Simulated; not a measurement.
# O6Ba2MoCo, PBE: a self-consistent calculation at fixed positions

Program: an electronic-structure code (development build), plane waves with its own PAW datasets. The cell is disordered. It was generated, and needn't be a real material.

## Input

Lengths are in Å, energies in eV and positions fractional. Keys for the starting density, mixing and convergence are left out.

```yaml
crystal:
  lattice:
    - [4.760642, -0.570464, -0.637783]
    - [-1.501484, 4.904695, 1.090871]
    - [0.51879, -0.289227, 6.462091]
  atoms:
    - { symbol: O, position: [0.217994, 0.475827, 0.313448] }
    - { symbol: O, position: [0.546446, 0.695586, 0.4165] }
    - { symbol: O, position: [0.818272, 0.379146, 0.097543] }
    - { symbol: O, position: [0.28761, 0.049944, 0.808116] }
    - { symbol: O, position: [0.193352, 0.599093, 0.060236] }
    - { symbol: O, position: [0.672641, 0.012612, 0.878299] }
    - { symbol: Ba, position: [0.680722, 0.256549, 0.49619] }
    - { symbol: Ba, position: [0.035403, 0.975723, 0.181215] }
    - { symbol: Mo, position: [0.286518, 0.601265, 0.725236] }
    - { symbol: Co, position: [0.87519, 0.803602, 0.684791] }
kpoints:
  mp_grid: { grid: [4, 4, 3], shift: [0.0, 0.5, 0.0] }
magnetization:
  spin_polarized: false
scf:
  occupations: { method: fermi_dirac }
  lower_state_search: "off"
hamiltonian:
  pseudopotentials: { kind: paw }
  xc: pbe
basis:
  ecutwfc: 420
```

## Result

- Free energy: -25373.8775 eV per cell, -2537.3877 eV per atom (its zero depends on the PAW datasets)
- Energy extrapolated to zero smearing: -25373.7667 eV per cell
- Valence electrons: 87
- k-points at the start of the run: 24
- Spin: not polarised

Electrons near each atom are the smooth valence density's integral over a sphere (radii in Å: O 0.95, Ba 1.40, Mo 1.40, Co 1.39). The spheres may overlap, only waves up to 11 Å⁻¹ are summed, and the values aren't ionic charges.

| Atom | Electrons |
|---|---|
| O 1 | 5.49 |
| O 2 | 5.53 |
| O 3 | 5.44 |
| O 4 | 5.46 |
| O 5 | 5.46 |
| O 6 | 5.43 |
| Ba 7 | 7.55 |
| Ba 8 | 7.45 |
| Mo 9 | 12.30 |
| Co 10 | 16.56 |

Long-wave Fourier components of the smooth valence density, as its integral over the cell times exp(-iG·r), in electrons:

| h k l | d, Å | Re | Im |
|---|---|---|---|
| 0 0 1 | 6.422 | -3.70 | 15.1 |
| 0 1 0 | 4.716 | -2.45 | 16.6 |
| 1 0 0 | 4.390 | 7.56 | 0.39 |
| 1 -1 0 | 4.207 | 0.63 | 7.57 |
| 0 1 1 | 4.074 | -11.1 | 3.45 |
| 1 -1 -1 | 3.706 | -13.6 | -5.66 |
| 1 0 1 | 3.648 | 2.76 | -5.92 |
| 1 0 -1 | 3.601 | 7.31 | -5.29 |
| 0 1 -1 | 3.578 | 17.5 | -15.0 |
| 1 -1 1 | 3.358 | -5.97 | 4.93 |
| 0 0 2 | 3.211 | -14.4 | -7.26 |
| 0 1 2 | 2.839 | 4.17 | -6.78 |
| 1 1 0 | 2.700 | 2.93 | 15.8 |
| 1 -1 -2 | 2.696 | -2.54 | 3.30 |

This state isn't known to be the ground state.
